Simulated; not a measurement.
# Fe, r2SCAN: a self-consistent calculation at fixed positions

Program: an electronic-structure code (development build), plane waves with its own PAW datasets. The cell is a known structure type with other elements put in, then strained and with its atoms displaced. It was generated, and needn't be a real material.

## Input

Lengths are in Å, energies in eV and positions fractional. Keys for the starting density, mixing and convergence are left out.

```yaml
crystal:
  lattice:
    - [-1.855841, 1.897182, 1.874323]
    - [1.915333, -1.77784, 1.814473]
    - [1.925531, 1.847529, -1.754981]
  atoms:
    - { symbol: Fe, position: [0.017515, 0.054584, 0.055507] }
kpoints:
  mp_grid: { grid: [7, 7, 7], shift: [0.0, 0.0, 0.5] }
magnetization:
  spin_polarized: false
scf:
  occupations: { method: gaussian, width: 0.0218 }
  lower_state_search: "off"
hamiltonian:
  pseudopotentials: { kind: paw }
  xc: r2scan
basis:
  ecutwfc: 500
```

## Result

- Free energy: -4481.0501 eV per cell, -4481.0501 eV per atom (its zero depends on the PAW datasets)
- Energy extrapolated to zero smearing: -4481.0495 eV per cell
- Valence electrons: 16
- k-points at the start of the run: 172
- Spin: not polarised

Electrons near each atom are the smooth valence density's integral over a sphere (radii in Å: Fe 1.40). The spheres may overlap, only waves up to 11 Å⁻¹ are summed, and the values aren't ionic charges.

| Atom | Electrons |
|---|---|
| Fe 1 | 14.76 |

Long-wave Fourier components of the smooth valence density, as its integral over the cell times exp(-iG·r), in electrons:

| h k l | d, Å | Re | Im |
|---|---|---|---|
| 0 0 1 | 2.726 | 10.1 | -3.66 |
| 1 0 0 | 2.710 | 10.6 | -1.17 |
| 0 1 0 | 2.697 | 10.0 | -3.58 |
| 1 -1 0 | 2.631 | 10.2 | 2.41 |
| 1 0 -1 | 2.618 | 10.1 | 2.47 |
| 0 1 -1 | 2.543 | 10.2 | 0.06 |
| 1 -1 -1 | 1.919 | 6.75 | 4.44 |
| 1 -1 1 | 1.869 | 7.80 | -0.91 |
| 1 1 -1 | 1.841 | 7.68 | -0.80 |
| 0 1 1 | 1.602 | 5.14 | -4.26 |
| 1 0 1 | 1.590 | 5.92 | -2.92 |
| 1 1 0 | 1.576 | 5.86 | -2.85 |
| 2 -1 0 | 1.536 | 6.27 | 0.77 |
| 1 0 -2 | 1.534 | 5.26 | 3.50 |

A later search on this cell and these settings reached a state 61 meV per atom lower, so the state above isn't the ground state.
